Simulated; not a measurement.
# Ti4As4, PBEsol +U with spin-orbit coupling: a self-consistent calculation at fixed positions

Program: an electronic-structure code (development build), plane waves with its own PAW datasets. The cell is a known structure type with other elements put in, at an estimated volume. It was generated, and needn't be a real material.

## Input

Lengths are in Å, energies in eV and positions fractional. Keys for the starting density, mixing and convergence are left out.

```yaml
crystal:
  lattice:
    - [5.54666851, 0.0, 0.0]
    - [0.0, 6.14394458, 0.0]
    - [0.0, 0.0, 3.43724051]
  atoms:
    - { symbol: Ti, position: [0.00316, 0.19929, 0.25], spin: 1, spin_axis: [0.0, 0.0, 1.0] }
    - { symbol: Ti, position: [0.99684, 0.80071, 0.75], spin: 1, spin_axis: [0.0, 0.0, 1.0] }
    - { symbol: Ti, position: [0.49684, 0.69929, 0.75], spin: 1, spin_axis: [0.0, 0.0, 1.0] }
    - { symbol: Ti, position: [0.50316, 0.30071, 0.25], spin: 1, spin_axis: [0.0, 0.0, 1.0] }
    - { symbol: As, position: [0.19923, 0.57736, 0.2512] }
    - { symbol: As, position: [0.80077, 0.42264, 0.7512] }
    - { symbol: As, position: [0.30077, 0.07736, 0.7512] }
    - { symbol: As, position: [0.69923, 0.92264, 0.2512] }
kpoints:
  mp_grid: { grid: [3, 3, 5], shift: [0.0, 0.0, 0.0] }
magnetization:
  noncollinear: true
  spin_orbit: true
scf:
  occupations: { method: fermi_dirac, width: 0.0212 }
hamiltonian:
  pseudopotentials: { kind: paw_fr }
  xc: pbesol
  hubbard:
    projectors: all-electron-ortho-atomic
    sites: [{ species: Ti, l: d, u_eff: 1.43 }]
basis:
  ecutwfc: 420
```

## Result

- Free energy: -29148.1950 eV per cell, -3643.5244 eV per atom (its zero depends on the PAW datasets)
- Energy extrapolated to zero smearing: -29148.1931 eV per cell
- Valence electrons: 108
- k-points at the start of the run: 14
- Spin: spinor wavefunctions, with every site's spin moment under 0.01 μB

Electrons near each atom are the smooth valence density's integral over a sphere (radii in Å: Ti 1.40, As 1.40). The spheres may overlap, only waves up to 11 Å⁻¹ are summed, and the values aren't ionic charges.

| Atom | Electrons |
|---|---|
| Ti 1 | 11.47 |
| Ti 2 | 11.47 |
| Ti 3 | 11.47 |
| Ti 4 | 11.47 |
| As 5 | 14.67 |
| As 6 | 14.67 |
| As 7 | 14.67 |
| As 8 | 14.67 |

Eigenvalues of the Hubbard occupation matrices (spin and orbital together):

- Ti 1 3d: 0.22 0.22 0.26 0.26 0.31 0.31 0.36 0.36 0.40 0.40
- Ti 2 3d: 0.22 0.22 0.26 0.26 0.31 0.31 0.36 0.36 0.40 0.40
- Ti 3 3d: 0.22 0.22 0.26 0.26 0.31 0.31 0.36 0.36 0.40 0.40
- Ti 4 3d: 0.22 0.22 0.26 0.26 0.31 0.31 0.36 0.36 0.40 0.40

Long-wave Fourier components of the smooth valence density, as the integral over the cell of the density times exp(-iG·r), in electrons:

| h k l | d, Å | Re | Im |
|---|---|---|---|
| 1 1 0 | 4.117 | -1.90 | 0.00 |
| 1 -1 0 | 4.117 | -1.90 | 0.00 |
| 0 2 0 | 3.072 | -0.94 | 0.00 |
| 0 1 1 | 3.000 | -9.05 | -0.14 |
| 0 1 -1 | 3.000 | 9.05 | -0.14 |
| 2 0 0 | 2.773 | -3.73 | 0.00 |
| 1 2 0 | 2.687 | -29.6 | 0.00 |
| 1 -2 0 | 2.687 | 29.6 | 0.00 |
| 1 1 1 | 2.639 | 30.8 | -0.23 |
| 1 1 -1 | 2.639 | -30.8 | -0.23 |
| 1 -1 1 | 2.639 | 30.8 | -0.23 |
| 1 -1 -1 | 2.639 | -30.8 | -0.23 |
| 2 1 0 | 2.528 | 9.02 | 0.00 |
| 2 -1 0 | 2.528 | -9.02 | 0.00 |

This state isn't known to be the ground state.
